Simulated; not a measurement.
# TeGa2Ho2, r2SCAN: a self-consistent calculation at fixed positions

Program: an electronic-structure code (development build), plane waves with its own PAW datasets. The cell is a known structure type with other elements put in, at an estimated volume. It was generated, and needn't be a real material.

## Input

Lengths are in Å, energies in eV and positions fractional. Keys for the starting density, mixing and convergence are left out.

```yaml
crystal:
  lattice:
    - [0.0, 4.09668772, 0.0]
    - [4.09668772, 0.0, 0.0]
    - [2.04834386, 2.04834386, -6.47540607]
  atoms:
    - { symbol: Te, position: [0.0, 0.0, 0.0] }
    - { symbol: Ga, position: [0.25, 0.75, 0.5] }
    - { symbol: Ga, position: [0.75, 0.25, 0.5] }
    - { symbol: Ho, position: [0.33839, 0.33839, 0.32322] }
    - { symbol: Ho, position: [0.66161, 0.66161, 0.67678] }
kpoints:
  mp_grid: { grid: [5, 5, 3], shift: [0.5, 0.5, 0.5] }
magnetization:
  spin_polarized: false
scf:
  occupations: { method: fermi_dirac, width: 0.0212 }
  lower_state_search: standard
hamiltonian:
  pseudopotentials: { kind: paw }
  xc: r2scan
basis:
  ecutwfc: 500
```

## Result

- Free energy: -37226.1888 eV per cell, -7445.2378 eV per atom (its zero depends on the PAW datasets)
- Energy extrapolated to zero smearing: -37226.1692 eV per cell
- Valence electrons: 84
- k-points at the start of the run: 24
- Spin: not polarised

Electrons near each atom are the smooth valence density's integral over a sphere (radii in Å: Te 1.40, Ga 1.40, Ho 1.40). The spheres may overlap, only waves up to 11 Å⁻¹ are summed, and the values aren't ionic charges.

| Atom | Electrons |
|---|---|
| Te 1 | 14.08 |
| Ga 2 | 12.95 |
| Ga 3 | 12.95 |
| Ho 4 | 19.49 |
| Ho 5 | 19.49 |

Long-wave Fourier components of the smooth valence density, as its integral over the cell times exp(-iG·r), in electrons:

| h k l | d, Å | Re | Im |
|---|---|---|---|
| 0 0 1 | 6.475 | -26.5 | 0.00 |
| 0 1 0 | 3.906 | -5.11 | 0.00 |
| 0 1 1 | 3.906 | -5.11 | 0.00 |
| 1 0 0 | 3.906 | -5.11 | 0.00 |
| 1 0 1 | 3.906 | -5.11 | 0.00 |
| 0 0 2 | 3.238 | 12.0 | 0.00 |
| 0 1 2 | 2.972 | 36.2 | 0.00 |
| 0 1 -1 | 2.972 | 36.2 | 0.00 |
| 1 0 2 | 2.972 | 36.2 | 0.00 |
| 1 0 -1 | 2.972 | 36.2 | 0.00 |
| 1 1 1 | 2.897 | 17.6 | 0.00 |
| 1 -1 0 | 2.897 | 17.6 | 0.00 |
| 1 1 0 | 2.644 | 14.1 | 0.00 |
| 1 1 2 | 2.644 | 14.1 | 0.00 |

This state isn't known to be the ground state.
